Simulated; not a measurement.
# TbCa7F16, PBE +U: a self-consistent calculation at fixed positions

Program: an electronic-structure code (development build), plane waves with its own PAW datasets. The cell is a crystal's, with a point defect. It was generated, and needn't be a real material.

## Input

Lengths are in Å, energies in eV and positions fractional. Keys for the starting density, mixing and convergence are left out.

```yaml
crystal:
  lattice:
    - [0.0, 5.53293647, 5.53293647]
    - [5.53293647, 0.0, 5.53293647]
    - [5.53293647, 5.53293647, 0.0]
  atoms:
    - { symbol: Tb, position: [0.0, 0.0, 0.0], spin: 6.0 }
    - { symbol: Ca, position: [0.0, 0.0, 0.5] }
    - { symbol: Ca, position: [0.0, 0.5, 0.0] }
    - { symbol: Ca, position: [0.0, 0.5, 0.5] }
    - { symbol: Ca, position: [0.5, 0.0, 0.0] }
    - { symbol: Ca, position: [0.5, 0.0, 0.5] }
    - { symbol: Ca, position: [0.5, 0.5, 0.0] }
    - { symbol: Ca, position: [0.5, 0.5, 0.5] }
    - { symbol: F, position: [0.125, 0.125, 0.125] }
    - { symbol: F, position: [0.125, 0.125, 0.625] }
    - { symbol: F, position: [0.125, 0.625, 0.125] }
    - { symbol: F, position: [0.125, 0.625, 0.625] }
    - { symbol: F, position: [0.625, 0.125, 0.125] }
    - { symbol: F, position: [0.625, 0.125, 0.625] }
    - { symbol: F, position: [0.625, 0.625, 0.125] }
    - { symbol: F, position: [0.625, 0.625, 0.625] }
    - { symbol: F, position: [0.375, 0.375, 0.375] }
    - { symbol: F, position: [0.375, 0.375, 0.875] }
    - { symbol: F, position: [0.375, 0.875, 0.375] }
    - { symbol: F, position: [0.375, 0.875, 0.875] }
    - { symbol: F, position: [0.875, 0.375, 0.375] }
    - { symbol: F, position: [0.875, 0.375, 0.875] }
    - { symbol: F, position: [0.875, 0.875, 0.375] }
    - { symbol: F, position: [0.875, 0.875, 0.875] }
kpoints:
  mp_grid: { grid: [3, 3, 3], shift: [0.0, 0.0, 0.0] }
magnetization:
  spin_polarized: true
scf:
  occupations: { method: gaussian, width: 0.0151 }
hamiltonian:
  pseudopotentials: { kind: paw }
  xc: pbe
  hubbard:
    projectors: all-electron-ortho-atomic
    sites: [{ species: Tb, l: f, u_eff: 2.66 }]
basis:
  ecutwfc: 420
total_charge: 1
```

## Result

- Free energy: -35653.2119 eV per cell, -1485.5505 eV per atom (its zero depends on the PAW datasets)
- Energy extrapolated to zero smearing: -35653.2119 eV per cell
- Valence electrons: 200
- k-points at the start of the run: 14 (the crystal's symmetry wasn't imposed)
- Spin: collinear
- Total spin moment of the cell: about 6.0 μB

Electrons near each atom are the smooth valence density's integral over a sphere (radii in Å: Tb 1.40, Ca 1.40, F 0.96). The spheres may overlap, only waves up to 11 Å⁻¹ are summed, and the values aren't ionic charges. The spin moments are the program's own, from other spheres that don't overlap.

| Atom | Electrons | Spin moment, μB |
|---|---|---|
| Tb 1 | 16.50 | 5.91 |
| Ca 2 | 8.44 | 0.00 |
| Ca 3 | 8.44 | 0.00 |
| Ca 4 | 8.44 | 0.00 |
| Ca 5 | 8.44 | 0.00 |
| Ca 6 | 8.44 | 0.00 |
| Ca 7 | 8.44 | 0.00 |
| Ca 8 | 8.44 | 0.00 |
| F 9 | 6.73 | 0.00 |
| F 10 | 6.73 | 0.00 |
| F 11 | 6.73 | 0.00 |
| F 12 | 6.72 | 0.00 |
| F 13 | 6.73 | 0.00 |
| F 14 | 6.72 | 0.00 |
| F 15 | 6.72 | 0.00 |
| F 16 | 6.72 | 0.00 |
| F 17 | 6.72 | 0.00 |
| F 18 | 6.72 | 0.00 |
| F 19 | 6.72 | 0.00 |
| F 20 | 6.73 | 0.00 |
| F 21 | 6.72 | 0.00 |
| F 22 | 6.73 | 0.00 |
| F 23 | 6.73 | 0.00 |
| F 24 | 6.73 | 0.00 |

Eigenvalues of the Hubbard occupation matrices (spin up; spin down):

- Tb 1 4f: 1.00 1.00 1.00 1.00 1.00 1.00 1.00; 0.01 0.01 0.01 0.01 0.01 0.02 1.00

Long-wave Fourier components of the smooth valence density, as its integral over the cell times exp(-iG·r), in electrons:

| h k l | d, Å | Re | Im |
|---|---|---|---|
| 0 1 0 | 6.389 | 7.79 | 0.00 |
| 1 0 0 | 6.389 | 7.79 | 0.00 |
| 0 0 1 | 6.389 | 7.79 | 0.00 |
| 1 1 1 | 6.389 | 7.79 | 0.00 |
| 0 1 1 | 5.533 | 7.65 | 0.00 |
| 1 0 1 | 5.533 | 7.65 | 0.00 |
| 1 1 0 | 5.533 | 7.65 | 0.00 |
| 0 1 -1 | 3.912 | 6.76 | 0.00 |
| 1 0 -1 | 3.912 | 6.76 | 0.00 |
| 1 1 2 | 3.912 | 6.76 | 0.00 |
| 1 2 1 | 3.912 | 6.76 | 0.00 |
| 1 -1 0 | 3.912 | 6.76 | 0.00 |
| 2 1 1 | 3.912 | 6.76 | 0.00 |
| 0 2 1 | 3.337 | 6.32 | 0.00 |

This state isn't known to be the ground state. An open f shell has many self-consistent states, and a run often ends in a higher one.
